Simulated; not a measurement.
# ScAg, BLYP: a self-consistent calculation at fixed positions

Program: an electronic-structure code (development build), plane waves with its own PAW datasets. The cell is a known structure type with other elements put in, at an estimated volume. It was generated, and needn't be a real material.

## Input

Lengths are in Å, energies in eV and positions fractional. Keys for the starting density, mixing and convergence are left out.

```yaml
crystal:
  lattice:
    - [3.418729, 0.0, 0.0]
    - [0.0, 3.418729, 0.0]
    - [0.0, 0.0, 3.418729]
  atoms:
    - { symbol: Sc, position: [0.0, 0.0, 0.0] }
    - { symbol: Ag, position: [0.5, 0.5, 0.5] }
kpoints:
  mp_grid: { grid: [5, 5, 5], shift: [0.0, 0.0, 0.0] }
magnetization:
  spin_polarized: false
scf:
  occupations: { method: methfessel_paxton, width: 0.1276 }
  lower_state_search: "off"
hamiltonian:
  pseudopotentials: { kind: paw }
  xc: blyp
basis:
  ecutwfc: 420
```

## Result

- Free energy: -9748.2027 eV per cell, -4874.1014 eV per atom (its zero depends on the PAW datasets)
- Energy extrapolated to zero smearing: -9748.2022 eV per cell
- Valence electrons: 30
- k-points at the start of the run: 10
- Spin: not polarised

Electrons near each atom are the smooth valence density's integral over a sphere (radii in Å: Sc 1.40, Ag 1.40). The spheres may overlap, only waves up to 11 Å⁻¹ are summed, and the values aren't ionic charges.

| Atom | Electrons |
|---|---|
| Sc 1 | 9.48 |
| Ag 2 | 18.22 |

Long-wave Fourier components of the smooth valence density, as its integral over the cell times exp(-iG·r), in electrons:

| h k l | d, Å | Re | Im |
|---|---|---|---|
| 0 0 1 | 3.419 | -6.82 | 0.00 |
| 0 1 0 | 3.419 | -6.82 | 0.00 |
| 1 0 0 | 3.419 | -6.82 | 0.00 |
| 0 1 1 | 2.417 | 15.5 | 0.00 |
| 0 1 -1 | 2.417 | 15.5 | 0.00 |
| 1 0 1 | 2.417 | 15.5 | 0.00 |
| 1 0 -1 | 2.417 | 15.5 | 0.00 |
| 1 1 0 | 2.417 | 15.5 | 0.00 |
| 1 -1 0 | 2.417 | 15.5 | 0.00 |
| 1 1 1 | 1.974 | -4.02 | 0.00 |
| 1 1 -1 | 1.974 | -4.02 | 0.00 |
| 1 -1 1 | 1.974 | -4.02 | 0.00 |
| 1 -1 -1 | 1.974 | -4.02 | 0.00 |
| 0 0 2 | 1.709 | 9.63 | 0.00 |

This state isn't known to be the ground state.
